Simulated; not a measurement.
# ZrK2B2O6, r2SCAN: a self-consistent calculation at fixed positions

Program: an electronic-structure code (development build), plane waves with its own PAW datasets. The cell is a slab in vacuum. It was generated, and needn't be a real material.

## Input

Lengths are in Å, energies in eV and positions fractional. Keys for the starting density, mixing and convergence are left out.

```yaml
crystal:
  lattice:
    - [5.30048, 0.0, 0.0]
    - [-2.686638, -6.238597, 0.0]
    - [0.0, 0.0, 20.47113895]
  atoms:
    - { symbol: Zr, position: [0.038914, 0.978056, 0.41521872] }
    - { symbol: K, position: [0.335501, 0.568379, 0.46332382] }
    - { symbol: K, position: [0.16127, 0.188129, 0.58478129] }
    - { symbol: B, position: [0.61111, 0.10706, 0.50439161] }
    - { symbol: B, position: [0.88079, 0.649052, 0.54367548] }
    - { symbol: O, position: [0.400042, 0.139227, 0.46770626] }
    - { symbol: O, position: [0.846939, 0.134103, 0.46875979] }
    - { symbol: O, position: [0.583434, 0.055654, 0.56688629] }
    - { symbol: O, position: [0.647021, 0.614841, 0.57442864] }
    - { symbol: O, position: [0.094119, 0.617473, 0.57633544] }
    - { symbol: O, position: [0.911072, 0.710184, 0.47955163] }
kpoints:
  mp_grid: { grid: [4, 3, 1], shift: [0.0, 0.0, 0.0] }
magnetization:
  spin_polarized: false
scf:
  occupations: { method: fermi_dirac, width: 0.0128 }
  lower_state_search: "off"
hamiltonian:
  pseudopotentials: { kind: paw }
  xc: r2scan
efield:
  axis: 3
  dipole_correction: true
basis:
  ecutwfc: 500
```

## Result

- Free energy: -11008.5087 eV per cell, -1000.7735 eV per atom (its zero depends on the PAW datasets)
- Energy extrapolated to zero smearing: -11008.5047 eV per cell
- Valence electrons: 72
- k-points at the start of the run: 7
- Spin: not polarised

Electrons near each atom are the smooth valence density's integral over a sphere (radii in Å: Zr 1.40, K 1.40, B 1.15, O 0.95). The spheres may overlap, only waves up to 11 Å⁻¹ are summed, and the values aren't ionic charges.

| Atom | Electrons |
|---|---|
| Zr 1 | 9.95 |
| K 2 | 7.84 |
| K 3 | 7.81 |
| B 4 | 5.26 |
| B 5 | 5.49 |
| O 6 | 5.81 |
| O 7 | 5.85 |
| O 8 | 5.81 |
| O 9 | 5.74 |
| O 10 | 5.65 |
| O 11 | 5.85 |

Long-wave Fourier components of the smooth valence density, as its integral over the cell times exp(-iG·r), in electrons:

| h k l | d, Å | Re | Im |
|---|---|---|---|
| 0 0 1 | 20.471 | -65.8 | 2.33 |
| 0 0 2 | 10.236 | 49.3 | -3.86 |
| 0 0 3 | 6.824 | -27.9 | 3.51 |
| 0 1 0 | 6.239 | 8.83 | 0.59 |
| 0 1 1 | 5.968 | -6.98 | -5.71 |
| 0 1 -1 | 5.968 | -8.18 | 4.53 |
| 0 1 2 | 5.327 | 3.77 | 9.03 |
| 0 1 -2 | 5.327 | 5.07 | -7.81 |
| 0 0 4 | 5.118 | 7.34 | -0.52 |
| 1 -1 0 | 4.889 | 8.06 | -3.47 |
| 1 0 0 | 4.868 | 8.03 | -2.77 |
| 1 -1 1 | 4.755 | -6.93 | 0.10 |
| 1 -1 -1 | 4.755 | -6.02 | 6.05 |
| 1 0 1 | 4.736 | -7.49 | -0.93 |

This state isn't known to be the ground state.
